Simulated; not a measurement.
# SrSnHCu, a composed functional: a self-consistent calculation at fixed positions

Program: an electronic-structure code (development build), plane waves with its own PAW datasets. The cell is a known structure type with other elements put in, at an estimated volume. It was generated, and needn't be a real material.

## Input

Lengths are in Å, energies in eV and positions fractional. Keys for the starting density, mixing and convergence are left out.

```yaml
crystal:
  lattice:
    - [4.383409, 0.0, 0.0]
    - [-2.191705, 3.796148, 0.0]
    - [0.0, 0.0, 5.07599]
  atoms:
    - { symbol: Sr, position: [0.0, 0.0, 0.0] }
    - { symbol: Sn, position: [0.3333, 0.6667, 0.4521] }
    - { symbol: H, position: [0.6667, 0.3333, 0.9366] }
    - { symbol: Cu, position: [0.6667, 0.3333, 0.6006], spin: 1.0 }
kpoints:
  mp_grid: { grid: [5, 5, 4], shift: [0, 0, 0] }
magnetization:
  spin_polarized: true
scf:
  occupations: { method: cold, width: 0.0654 }
hamiltonian:
  pseudopotentials: { kind: paw }
  xc:
    exchange: hjs_pbesol
    correlation: pbesol
    exx: { coeff: 0.272, omega: 0.275 }
basis:
  ecutwfc: 420
```

## Result

- Free energy: -16102.6460 eV per cell, -4025.6615 eV per atom (its zero depends on the PAW datasets)
- Energy extrapolated to zero smearing: -16102.6470 eV per cell
- Valence electrons: 44
- k-points at the start of the run: 33
- Spin: collinear, with every site's spin moment under 0.01 μB

Electrons near each atom are the smooth valence density's integral over a sphere (radii in Å: Sr 1.40, Sn 1.40, H 0.66, Cu 1.40). The spheres may overlap, only waves up to 11 Å⁻¹ are summed, and the values aren't ionic charges.

| Atom | Electrons |
|---|---|
| Sr 1 | 8.02 |
| Sn 2 | 12.26 |
| H 3 | 0.63 |
| Cu 4 | 18.62 |

Long-wave Fourier components of the smooth valence density, as its integral over the cell times exp(-iG·r), in electrons:

| h k l | d, Å | Re | Im |
|---|---|---|---|
| 0 0 1 | 5.076 | -16.6 | 7.15 |
| 1 0 0 | 3.796 | -7.42 | 6.15 |
| 0 1 0 | 3.796 | -7.42 | -6.15 |
| 1 -1 0 | 3.796 | -7.44 | -6.15 |
| 1 0 1 | 3.040 | 4.29 | -6.14 |
| 1 0 -1 | 3.040 | 24.0 | 0.35 |
| 0 1 1 | 3.040 | 24.0 | -0.35 |
| 0 1 -1 | 3.040 | 4.29 | 6.14 |
| 1 -1 1 | 3.040 | 24.0 | -0.35 |
| 1 -1 -1 | 3.040 | 4.31 | 6.14 |
| 0 0 2 | 2.538 | 13.8 | -8.36 |
| 1 1 0 | 2.192 | 21.4 | 0.00 |
| 2 -1 0 | 2.192 | 21.4 | 0.00 |
| 1 -2 0 | 2.192 | 21.4 | 0.00 |

This state isn't known to be the ground state.
